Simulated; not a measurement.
# Sn2Zr6, r2SCAN with spin-orbit coupling: a self-consistent calculation at fixed positions

Program: an electronic-structure code (development build), plane waves with its own PAW datasets. The cell matches entry 1528001 of the Crystallography Open Database, at 1.017 times its volume per atom.

## Input

Lengths are in Å, energies in eV and positions fractional. Keys for the starting density, mixing and convergence are left out.

```yaml
crystal:
  lattice:
    - [5.661959, 0.0, 0.0]
    - [0.0, 5.661959, 0.0]
    - [0.0, 0.0, 5.661959]
  atoms:
    - { symbol: Sn, position: [0.0, 0.0, 0.0] }
    - { symbol: Sn, position: [0.5, 0.5, 0.5] }
    - { symbol: Zr, position: [0.25, 0.0, 0.5] }
    - { symbol: Zr, position: [0.5, 0.75, 0.0] }
    - { symbol: Zr, position: [0.75, 0.0, 0.5] }
    - { symbol: Zr, position: [0.5, 0.25, 0.0] }
    - { symbol: Zr, position: [0.0, 0.5, 0.75] }
    - { symbol: Zr, position: [0.0, 0.5, 0.25] }
kpoints:
  mp_grid: { grid: [3, 3, 3], shift: [0.5, 0.5, 0.5] }
magnetization:
  noncollinear: true
  spin_orbit: true
scf:
  occupations: { method: fermi_dirac }
hamiltonian:
  pseudopotentials: { kind: paw_fr }
  xc: r2scan
basis:
  ecutwfc: 500
```

## Result

- Free energy: -37200.3534 eV per cell, -4650.0442 eV per atom (its zero depends on the PAW datasets)
- Energy extrapolated to zero smearing: -37200.1876 eV per cell
- Valence electrons: 100
- k-points at the start of the run: 4
- Spin: spinor wavefunctions, with every site's spin moment under 0.01 μB

Electrons near each atom are the smooth valence density's integral over a sphere (radii in Å: Sn 1.40, Zr 1.40). The spheres may overlap, only waves up to 11 Å⁻¹ are summed, and the values aren't ionic charges.

| Atom | Electrons |
|---|---|
| Sn 1 | 12.43 |
| Sn 2 | 12.43 |
| Zr 3 | 10.06 |
| Zr 4 | 10.06 |
| Zr 5 | 10.06 |
| Zr 6 | 10.06 |
| Zr 7 | 10.06 |
| Zr 8 | 10.06 |

Long-wave Fourier components of the smooth valence density, as its integral over the cell times exp(-iG·r), in electrons:

| h k l | d, Å | Re | Im |
|---|---|---|---|
| 0 1 1 | 4.004 | 4.46 | 0.00 |
| 0 1 -1 | 4.004 | 4.46 | 0.00 |
| 1 0 1 | 4.004 | 4.46 | 0.00 |
| 1 0 -1 | 4.004 | 4.46 | 0.00 |
| 1 1 0 | 4.004 | 4.46 | 0.00 |
| 1 -1 0 | 4.004 | 4.46 | 0.00 |
| 0 0 2 | 2.831 | 26.7 | 0.00 |
| 0 2 0 | 2.831 | 26.7 | 0.00 |
| 2 0 0 | 2.831 | 26.7 | 0.00 |
| 0 1 2 | 2.532 | 18.7 | 0.00 |
| 0 1 -2 | 2.532 | 18.7 | 0.00 |
| 0 2 1 | 2.532 | -18.7 | 0.00 |
| 0 2 -1 | 2.532 | -18.7 | 0.00 |
| 1 0 2 | 2.532 | -18.7 | 0.00 |

This state isn't known to be the ground state.
